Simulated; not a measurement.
# Cd10K4, a composed functional: a self-consistent calculation at fixed positions

Program: an electronic-structure code (development build), plane waves with its own PAW datasets. The cell is a known structure type with other elements put in, at an estimated volume, with no exact symmetry. It was generated, and needn't be a real material.

## Input

Lengths are in Å, energies in eV and positions fractional. Keys for the starting density, mixing and convergence are left out.

```yaml
crystal:
  lattice:
    - [7.15875954, -0.2018364, -0.05578731]
    - [-0.21146142, 7.72122388, 0.00636516]
    - [-3.27230108, 0.0964138, 6.59084425]
  atoms:
    - { symbol: Cd, position: [0.368764, 0.10895, 0.085921] }
    - { symbol: Cd, position: [0.694791, 0.646662, 0.446435] }
    - { symbol: Cd, position: [0.666037, 0.883411, 0.934051] }
    - { symbol: Cd, position: [0.33875, 0.400655, 0.574238] }
    - { symbol: Cd, position: [0.40318, 0.375736, 0.289523] }
    - { symbol: Cd, position: [0.60318, 0.913038, 0.270047] }
    - { symbol: Cd, position: [0.606472, 0.595388, 0.76033] }
    - { symbol: Cd, position: [0.388804, 0.136797, 0.76992] }
    - { symbol: K, position: [0.148588, 0.829599, 0.423092] }
    - { symbol: K, position: [0.829508, 0.334541, 0.067488] }
    - { symbol: K, position: [0.82379, 0.15919, 0.595199] }
    - { symbol: K, position: [0.19034, 0.631243, 0.950414] }
    - { symbol: Cd, position: [0.99988, 0.995224, 0.992987] }
    - { symbol: Cd, position: [0.017321, 0.517023, 0.522345] }
kpoints:
  mp_grid: { grid: [3, 3, 3], shift: [0.5, 0.0, 0.5] }
magnetization:
  spin_polarized: false
scf:
  occupations: { method: fermi_dirac }
  lower_state_search: "off"
hamiltonian:
  pseudopotentials: { kind: paw }
  xc: { exchange: { rpw86: 0.83, pbe: 0.17 }, correlation: lyp }
basis:
  ecutwfc: 420
```

## Result

- Free energy: -89108.4489 eV per cell, -6364.8892 eV per atom (its zero depends on the PAW datasets)
- Energy extrapolated to zero smearing: -89108.3599 eV per cell
- Valence electrons: 236
- k-points at the start of the run: 14
- Spin: not polarised

Electrons near each atom are the smooth valence density's integral over a sphere (radii in Å: Cd 1.40, K 1.40). The spheres may overlap, only waves up to 11 Å⁻¹ are summed, and the values aren't ionic charges.

| Atom | Electrons |
|---|---|
| Cd 1 | 19.37 |
| Cd 2 | 19.17 |
| Cd 3 | 19.11 |
| Cd 4 | 19.48 |
| Cd 5 | 19.06 |
| Cd 6 | 19.25 |
| Cd 7 | 19.13 |
| Cd 8 | 19.08 |
| K 9 | 7.93 |
| K 10 | 7.91 |
| K 11 | 7.94 |
| K 12 | 7.91 |
| Cd 13 | 19.07 |
| Cd 14 | 19.14 |

Long-wave Fourier components of the smooth valence density, as its integral over the cell times exp(-iG·r), in electrons:

| h k l | d, Å | Re | Im |
|---|---|---|---|
| 0 1 0 | 7.712 | 0.15 | -0.58 |
| 0 0 1 | 6.565 | -3.15 | 3.96 |
| 1 0 0 | 6.381 | -44.2 | 2.54 |
| 1 0 -1 | 6.176 | -1.38 | -1.52 |
| 1 -1 0 | 5.040 | 42.2 | -2.77 |
| 0 1 1 | 5.002 | 67.9 | -15.6 |
| 0 1 -1 | 4.997 | 65.8 | 6.93 |
| 1 -1 -1 | 4.939 | -6.20 | -10.4 |
| 1 1 0 | 4.802 | -48.1 | 16.5 |
| 1 1 -1 | 4.711 | -2.85 | -13.3 |
| 0 2 0 | 3.856 | 37.5 | -4.05 |
| 1 0 1 | 3.799 | -2.59 | 5.02 |
| 1 0 -2 | 3.669 | 83.1 | 12.5 |
| 2 0 -1 | 3.573 | 4.28 | 5.17 |

This state isn't known to be the ground state.
